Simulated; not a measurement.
# Si2Co2Te2, r2SCAN: a self-consistent calculation at fixed positions

Program: an electronic-structure code (development build), plane waves with its own PAW datasets. The cell is a known structure type with other elements put in, at an estimated volume. It was generated, and needn't be a real material.

## Input

Lengths are in Å, energies in eV and positions fractional. Keys for the starting density, mixing and convergence are left out.

```yaml
crystal:
  lattice:
    - [3.61132827, 0.0, 0.0]
    - [0.0, 3.61132827, 0.0]
    - [0.0, 0.0, 9.356177]
  atoms:
    - { symbol: Si, position: [0.0, 0.0, 0.0] }
    - { symbol: Si, position: [0.5, 0.5, 0.0] }
    - { symbol: Co, position: [0.0, 0.5, 0.23] }
    - { symbol: Co, position: [0.5, 0.0, 0.77] }
    - { symbol: Te, position: [0.0, 0.5, 0.64] }
    - { symbol: Te, position: [0.5, 0.0, 0.36] }
kpoints:
  mp_grid: { grid: [5, 5, 2], shift: [0.5, 0.5, 0.0] }
magnetization:
  spin_polarized: false
scf:
  occupations: { method: fermi_dirac }
  lower_state_search: "off"
hamiltonian:
  pseudopotentials: { kind: paw }
  xc: r2scan
basis:
  ecutwfc: 500
```

## Result

- Free energy: -25527.5589 eV per cell, -4254.5931 eV per atom (its zero depends on the PAW datasets)
- Energy extrapolated to zero smearing: -25527.4779 eV per cell
- Valence electrons: 74
- k-points at the start of the run: 12
- Spin: not polarised

Electrons near each atom are the smooth valence density's integral over a sphere (radii in Å: Si 1.40, Co 1.39, Te 1.40). The spheres may overlap, only waves up to 11 Å⁻¹ are summed, and the values aren't ionic charges.

| Atom | Electrons |
|---|---|
| Si 1 | 3.20 |
| Si 2 | 3.20 |
| Co 3 | 16.29 |
| Co 4 | 16.29 |
| Te 5 | 13.97 |
| Te 6 | 13.97 |

Long-wave Fourier components of the smooth valence density, as its integral over the cell times exp(-iG·r), in electrons:

| h k l | d, Å | Re | Im |
|---|---|---|---|
| 0 0 1 | 9.356 | -7.98 | 0.00 |
| 0 0 2 | 4.678 | -28.8 | 0.00 |
| 0 1 1 | 3.369 | 0.00 | 10.6 |
| 0 1 -1 | 3.369 | 0.00 | -10.6 |
| 1 0 1 | 3.369 | 0.00 | -10.6 |
| 1 0 -1 | 3.369 | 0.00 | 10.6 |
| 0 0 3 | 3.119 | 9.72 | 0.00 |
| 0 1 2 | 2.859 | 0.00 | 23.7 |
| 0 1 -2 | 2.859 | 0.00 | -23.7 |
| 1 0 2 | 2.859 | 0.00 | -23.7 |
| 1 0 -2 | 2.859 | 0.00 | 23.7 |
| 1 1 0 | 2.554 | -38.0 | 0.00 |
| 1 -1 0 | 2.554 | -38.0 | 0.00 |
| 1 1 1 | 2.463 | 7.88 | 0.00 |

This state isn't known to be the ground state.
